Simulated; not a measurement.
# C8Ba4, a composed functional: a self-consistent calculation at fixed positions

Program: an electronic-structure code (development build), plane waves with its own PAW datasets. The cell is a slab in vacuum. It was generated, and needn't be a real material.

## Input

Lengths are in Å, energies in eV and positions fractional. Keys for the starting density, mixing and convergence are left out.

```yaml
crystal:
  lattice:
    - [4.072374, 0.0, 0.0]
    - [0.119733, -7.878393, 0.0]
    - [0.0, 0.0, 23.34644018]
  atoms:
    - { symbol: C, position: [0.791663, 0.419917, 0.54165899] }
    - { symbol: C, position: [0.29825, 0.919445, 0.60556219] }
    - { symbol: C, position: [0.757257, 0.07325, 0.39601178] }
    - { symbol: C, position: [0.278465, 0.569909, 0.46289317] }
    - { symbol: Ba, position: [0.787267, 0.124149, 0.57052408] }
    - { symbol: Ba, position: [0.308837, 0.618926, 0.57696064] }
    - { symbol: Ba, position: [0.758902, 0.382172, 0.42576855] }
    - { symbol: Ba, position: [0.279056, 0.875495, 0.433944] }
    - { symbol: C, position: [0.782746, 0.837931, 0.51041394] }
    - { symbol: C, position: [0.296785, 0.334704, 0.6359188] }
    - { symbol: C, position: [0.753747, 0.66376, 0.3640812] }
    - { symbol: C, position: [0.268675, 0.158294, 0.49375018] }
kpoints:
  mp_grid: { grid: [5, 3, 1], shift: [0.5, 0.5, 0.0] }
magnetization:
  spin_polarized: false
scf:
  occupations: { method: fermi_dirac }
  lower_state_search: "off"
hamiltonian:
  pseudopotentials: { kind: paw }
  xc: { exchange: { rpbe: 0.86, slater: 0.14 }, correlation: vwn5 }
efield:
  axis: 3
  dipole_correction: true
basis:
  ecutwfc: 420
```

## Result

- Free energy: -25966.4639 eV per cell, -2163.8720 eV per atom (its zero depends on the PAW datasets)
- Energy extrapolated to zero smearing: -25966.1457 eV per cell
- Valence electrons: 72
- k-points at the start of the run: 8
- Spin: not polarised

Electrons near each atom are the smooth valence density's integral over a sphere (radii in Å: C 1.06, Ba 1.40). The spheres may overlap, only waves up to 11 Å⁻¹ are summed, and the values aren't ionic charges.

| Atom | Electrons |
|---|---|
| C 1 | 3.31 |
| C 2 | 3.22 |
| C 3 | 3.21 |
| C 4 | 3.31 |
| Ba 5 | 7.56 |
| Ba 6 | 7.54 |
| Ba 7 | 7.53 |
| Ba 8 | 7.55 |
| C 9 | 3.22 |
| C 10 | 3.09 |
| C 11 | 3.08 |
| C 12 | 3.22 |

Long-wave Fourier components of the smooth valence density, as its integral over the cell times exp(-iG·r), in electrons:

| h k l | d, Å | Re | Im |
|---|---|---|---|
| 0 0 1 | 23.346 | -62.3 | 0.64 |
| 0 0 2 | 11.673 | 38.1 | -0.94 |
| 0 1 0 | 7.878 | -0.21 | 0.02 |
| 0 0 3 | 7.782 | -10.9 | 0.76 |
| 0 1 1 | 7.465 | 2.84 | 0.04 |
| 0 1 -1 | 7.465 | -3.18 | -0.08 |
| 0 1 2 | 6.530 | -2.78 | -0.06 |
| 0 1 -2 | 6.530 | 4.45 | 0.09 |
| 0 0 4 | 5.837 | -8.65 | -0.19 |
| 0 1 3 | 5.537 | 0.73 | 0.01 |
| 0 1 -3 | 5.537 | -2.46 | -0.08 |
| 0 1 4 | 4.690 | 0.91 | 0.10 |
| 0 1 -4 | 4.690 | -0.98 | 0.09 |
| 0 0 5 | 4.669 | 16.3 | -0.45 |

This state isn't known to be the ground state.
